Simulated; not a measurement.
# Nb3Sb, r2SCAN: a self-consistent calculation at fixed positions

Program: an electronic-structure code (development build), plane waves with its own PAW datasets. The cell is a crystal's, with a point defect. It was generated, and needn't be a real material.

## Input

Lengths are in Å, energies in eV and positions fractional. Keys for the starting density, mixing and convergence are left out.

```yaml
crystal:
  lattice:
    - [4.62323, 0.035553, -0.000812]
    - [0.035553, 4.562659, 0.049154]
    - [-0.000812, 0.049154, 4.539785]
  atoms:
    - { symbol: Nb, position: [0.009985, 0.021043, 0.991159] }
    - { symbol: Sb, position: [0.018215, 0.497812, 0.49041] }
    - { symbol: Nb, position: [0.505668, 0.029789, 0.50784] }
    - { symbol: Nb, position: [0.500652, 0.538499, 0.988382] }
kpoints:
  mp_grid: { grid: [4, 4, 4], shift: [0.0, 0.0, 0.0] }
magnetization:
  spin_polarized: false
scf:
  occupations: { method: fermi_dirac }
  lower_state_search: "off"
hamiltonian:
  pseudopotentials: { kind: paw }
  xc: r2scan
basis:
  ecutwfc: 500
```

## Result

- Free energy: -20188.7332 eV per cell, -5047.1833 eV per atom (its zero depends on the PAW datasets)
- Energy extrapolated to zero smearing: -20188.6954 eV per cell
- Valence electrons: 54
- k-points at the start of the run: 36
- Spin: not polarised

Electrons near each atom are the smooth valence density's integral over a sphere (radii in Å: Nb 1.40, Sb 1.40). The spheres may overlap, only waves up to 11 Å⁻¹ are summed, and the values aren't ionic charges.

| Atom | Electrons |
|---|---|
| Nb 1 | 11.00 |
| Sb 2 | 13.07 |
| Nb 3 | 11.00 |
| Nb 4 | 11.00 |

Long-wave Fourier components of the smooth valence density, as its integral over the cell times exp(-iG·r), in electrons:

| h k l | d, Å | Re | Im |
|---|---|---|---|
| 1 0 0 | 4.623 | 1.86 | -1.56 |
| 0 1 0 | 4.561 | -1.92 | -0.91 |
| 0 0 1 | 4.539 | -1.96 | 1.02 |
| 1 1 0 | 3.272 | -2.35 | -0.62 |
| 0 1 1 | 3.253 | 2.48 | 3.11 |
| 1 0 -1 | 3.240 | -2.11 | 1.45 |
| 1 0 1 | 3.238 | -2.22 | -0.69 |
| 1 -1 0 | 3.222 | -2.30 | 2.31 |
| 0 1 -1 | 3.183 | 2.53 | 1.42 |
| 1 1 1 | 2.674 | 25.1 | -3.68 |
| 1 -1 -1 | 2.647 | 24.7 | 0.69 |
| 1 1 -1 | 2.636 | 24.3 | -5.45 |
| 1 -1 1 | 2.608 | 24.2 | 2.49 |
| 2 0 0 | 2.311 | 20.8 | -2.52 |

This state isn't known to be the ground state.
